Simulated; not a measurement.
# Cu2Pt2SnTaO3, a composed functional: a self-consistent calculation at fixed positions

Program: an electronic-structure code (development build), plane waves with its own PAW datasets. The cell is a stack of two films. It was generated, and needn't be a real material.

## Input

Lengths are in Å, energies in eV and positions fractional. Keys for the starting density, mixing and convergence are left out.

```yaml
crystal:
  lattice:
    - [3.918657, 0.026922, 0.026902]
    - [0.045121, 3.974066, -0.006716]
    - [0.08334, -0.021192, 12.240446]
  atoms:
    - { symbol: Cu, position: [0.95898, 0.197454, 0.077643] }
    - { symbol: Cu, position: [0.931367, 0.171729, 0.395208] }
    - { symbol: Pt, position: [0.484147, 0.665345, 0.237458] }
    - { symbol: Pt, position: [0.446138, 0.646967, 0.544511] }
    - { symbol: Sn, position: [0.954352, 0.836278, 0.741502] }
    - { symbol: Ta, position: [0.467104, 0.312354, 0.922539] }
    - { symbol: O, position: [0.452009, 0.314864, 0.750541] }
    - { symbol: O, position: [0.959956, 0.319885, 0.920339] }
    - { symbol: O, position: [0.458426, 0.860542, 0.917934] }
kpoints:
  mp_grid: { grid: [5, 5, 2], shift: [0.0, 0.5, 0.5] }
magnetization:
  spin_polarized: false
scf:
  occupations: { method: fermi_dirac }
  lower_state_search: "off"
hamiltonian:
  pseudopotentials: { kind: paw }
  xc: { exchange: r2scan, correlation: pbe }
basis:
  ecutwfc: 500
```

## Result

- Free energy: -56009.3577 eV per cell, -6223.2620 eV per atom (its zero depends on the PAW datasets)
- Energy extrapolated to zero smearing: -56009.3097 eV per cell
- Valence electrons: 119
- k-points at the start of the run: 25
- Spin: not polarised

Electrons near each atom are the smooth valence density's integral over a sphere (radii in Å: Cu 1.40, Pt 1.40, Sn 1.40, Ta 1.40, O 0.95). The spheres may overlap, only waves up to 11 Å⁻¹ are summed, and the values aren't ionic charges.

| Atom | Electrons |
|---|---|
| Cu 1 | 18.23 |
| Cu 2 | 17.78 |
| Pt 3 | 16.47 |
| Pt 4 | 16.55 |
| Sn 5 | 11.83 |
| Ta 6 | 11.82 |
| O 7 | 5.56 |
| O 8 | 5.87 |
| O 9 | 5.85 |

Long-wave Fourier components of the smooth valence density, as its integral over the cell times exp(-iG·r), in electrons:

| h k l | d, Å | Re | Im |
|---|---|---|---|
| 0 0 1 | 12.239 | 6.78 | -1.97 |
| 0 0 2 | 6.120 | 6.51 | 8.55 |
| 0 0 3 | 4.080 | -1.33 | -3.99 |
| 0 1 0 | 3.974 | -1.05 | -11.8 |
| 1 0 0 | 3.918 | 0.65 | 4.57 |
| 0 1 -1 | 3.783 | 10.7 | -18.4 |
| 0 1 1 | 3.776 | -3.47 | -19.4 |
| 1 0 1 | 3.746 | 11.0 | -5.21 |
| 1 0 -1 | 3.716 | 0.01 | 6.69 |
| 0 1 -2 | 3.338 | -13.7 | -26.6 |
| 0 1 2 | 3.327 | 15.4 | -14.8 |
| 1 0 2 | 3.320 | 2.62 | 2.05 |
| 1 0 -2 | 3.279 | 10.0 | -2.54 |
| 0 0 4 | 3.060 | 3.10 | 2.79 |

This state isn't known to be the ground state.
